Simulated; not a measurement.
# BaSnAg2Se4, r2SCAN: a self-consistent calculation at fixed positions

Program: an electronic-structure code (development build), plane waves with its own PAW datasets. The cell is a slab in vacuum. It was generated, and needn't be a real material.

## Input

Lengths are in Å, energies in eV and positions fractional. Keys for the starting density, mixing and convergence are left out.

```yaml
crystal:
  lattice:
    - [6.711607, 0.0, 0.0]
    - [-2.8684, 6.095532, 0.0]
    - [0.0, 0.0, 21.65657745]
  atoms:
    - { symbol: Ba, position: [0.894577, 0.094845, 0.42634175] }
    - { symbol: Sn, position: [0.172875, 0.81877, 0.55821164] }
    - { symbol: Ag, position: [0.784111, 0.211697, 0.60750954] }
    - { symbol: Ag, position: [0.576399, 0.428646, 0.50749835] }
    - { symbol: Se, position: [0.199567, 0.214465, 0.56226089] }
    - { symbol: Se, position: [0.979176, 0.631905, 0.46325311] }
    - { symbol: Se, position: [0.564642, 0.838102, 0.55006806] }
    - { symbol: Se, position: [0.438336, 0.170058, 0.39249046] }
kpoints:
  mp_grid: { grid: [3, 3, 1], shift: [0.5, 0.5, 0.0] }
magnetization:
  spin_polarized: false
scf:
  occupations: { method: fermi_dirac }
  lower_state_search: "off"
hamiltonian:
  pseudopotentials: { kind: paw }
  xc: r2scan
efield:
  axis: 3
  dipole_correction: true
basis:
  ecutwfc: 500
```

## Result

- Free energy: -49126.0942 eV per cell, -6140.7618 eV per atom (its zero depends on the PAW datasets)
- Energy extrapolated to zero smearing: -49125.9760 eV per cell
- Valence electrons: 126
- k-points at the start of the run: 5
- Spin: not polarised

Electrons near each atom are the smooth valence density's integral over a sphere (radii in Å: Ba 1.40, Sn 1.40, Ag 1.40, Se 1.40). The spheres may overlap, only waves up to 11 Å⁻¹ are summed, and the values aren't ionic charges.

| Atom | Electrons |
|---|---|
| Ba 1 | 7.27 |
| Sn 2 | 12.22 |
| Ag 3 | 17.83 |
| Ag 4 | 17.92 |
| Se 5 | 14.98 |
| Se 6 | 15.04 |
| Se 7 | 14.99 |
| Se 8 | 14.81 |

Long-wave Fourier components of the smooth valence density, as its integral over the cell times exp(-iG·r), in electrons:

| h k l | d, Å | Re | Im |
|---|---|---|---|
| 0 0 1 | 21.657 | -113 | 10.6 |
| 0 0 2 | 10.828 | 78.3 | -19.3 |
| 0 0 3 | 7.219 | -36.1 | 24.3 |
| 0 1 0 | 6.096 | 7.67 | -21.0 |
| 1 0 0 | 6.073 | -8.38 | 6.55 |
| 0 1 1 | 5.867 | -2.90 | 17.0 |
| 0 1 -1 | 5.867 | -4.85 | 12.1 |
| 1 0 1 | 5.847 | 2.58 | -1.24 |
| 1 0 -1 | 5.847 | 11.7 | -8.91 |
| 1 -1 0 | 5.677 | -7.62 | -19.3 |
| 1 -1 1 | 5.492 | -9.79 | 13.6 |
| 1 -1 -1 | 5.492 | 18.8 | 22.7 |
| 0 0 4 | 5.414 | 0.74 | -25.1 |
| 0 1 2 | 5.312 | -7.33 | -4.13 |

This state isn't known to be the ground state.
